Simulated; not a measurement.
# Cs2FeF6Na, r2SCAN: a self-consistent calculation at fixed positions

Program: an electronic-structure code (development build), plane waves with its own PAW datasets. The cell matches entry 1540079 of the Crystallography Open Database, at 1.010 times its volume per atom.

## Input

Lengths are in Å, energies in eV and positions fractional. Keys for the starting density, mixing and convergence are left out.

```yaml
crystal:
  lattice:
    - [0.0, 4.384669, 4.384669]
    - [4.384669, 0.0, 4.384669]
    - [4.384669, 4.384669, 0.0]
  atoms:
    - { symbol: Cs, position: [0.25, 0.25, 0.25] }
    - { symbol: Cs, position: [0.75, 0.75, 0.75] }
    - { symbol: Fe, position: [0.0, 0.0, 0.0] }
    - { symbol: F, position: [0.7769, 0.2231, 0.2231] }
    - { symbol: F, position: [0.2231, 0.7769, 0.2231] }
    - { symbol: F, position: [0.2231, 0.7769, 0.7769] }
    - { symbol: F, position: [0.7769, 0.2231, 0.7769] }
    - { symbol: F, position: [0.2231, 0.2231, 0.7769] }
    - { symbol: F, position: [0.7769, 0.7769, 0.2231] }
    - { symbol: Na, position: [0.5, 0.5, 0.5] }
kpoints:
  mp_grid: { grid: [4, 4, 4], shift: [0.0, 0.0, 0.0] }
magnetization:
  spin_polarized: false
scf:
  occupations: { method: fermi_dirac }
  lower_state_search: "off"
hamiltonian:
  pseudopotentials: { kind: paw }
  xc: r2scan
basis:
  ecutwfc: 500
```

## Result

- Free energy: -22214.5313 eV per cell, -2221.4531 eV per atom (its zero depends on the PAW datasets)
- Energy extrapolated to zero smearing: -22214.3971 eV per cell
- Valence electrons: 85
- k-points at the start of the run: 8
- Spin: not polarised

Electrons near each atom are the smooth valence density's integral over a sphere (radii in Å: Cs 1.40, Fe 1.40, F 0.96, Na 1.40). The spheres may overlap, only waves up to 11 Å⁻¹ are summed, and the values aren't ionic charges.

| Atom | Electrons |
|---|---|
| Cs 1 | 6.71 |
| Cs 2 | 6.71 |
| Fe 3 | 16.05 |
| F 4 | 6.71 |
| F 5 | 6.71 |
| F 6 | 6.71 |
| F 7 | 6.71 |
| F 8 | 6.71 |
| F 9 | 6.71 |
| Na 10 | 8.23 |

Long-wave Fourier components of the smooth valence density, as the integral over the cell of the density times exp(-iG·r), in electrons:

| h k l | d, Å | Re | Im |
|---|---|---|---|
| 0 0 1 | 5.063 | 12.5 | 0.00 |
| 0 1 0 | 5.063 | 12.5 | 0.00 |
| 1 0 0 | 5.063 | 12.5 | 0.00 |
| 1 1 1 | 5.063 | 12.5 | 0.00 |
| 0 1 1 | 4.385 | 23.6 | 0.00 |
| 1 0 1 | 4.385 | 23.6 | 0.00 |
| 1 1 0 | 4.385 | 23.6 | 0.00 |
| 0 1 -1 | 3.100 | 14.5 | 0.00 |
| 1 0 -1 | 3.100 | 14.5 | 0.00 |
| 1 1 2 | 3.100 | 14.5 | 0.00 |
| 1 2 1 | 3.100 | 14.5 | 0.00 |
| 1 -1 0 | 3.100 | 14.5 | 0.00 |
| 2 1 1 | 3.100 | 14.5 | 0.00 |
| 1 1 -1 | 2.644 | 2.56 | 0.00 |

This state isn't known to be the ground state. Spin polarisation was switched off, and a magnetic state may lie much lower.
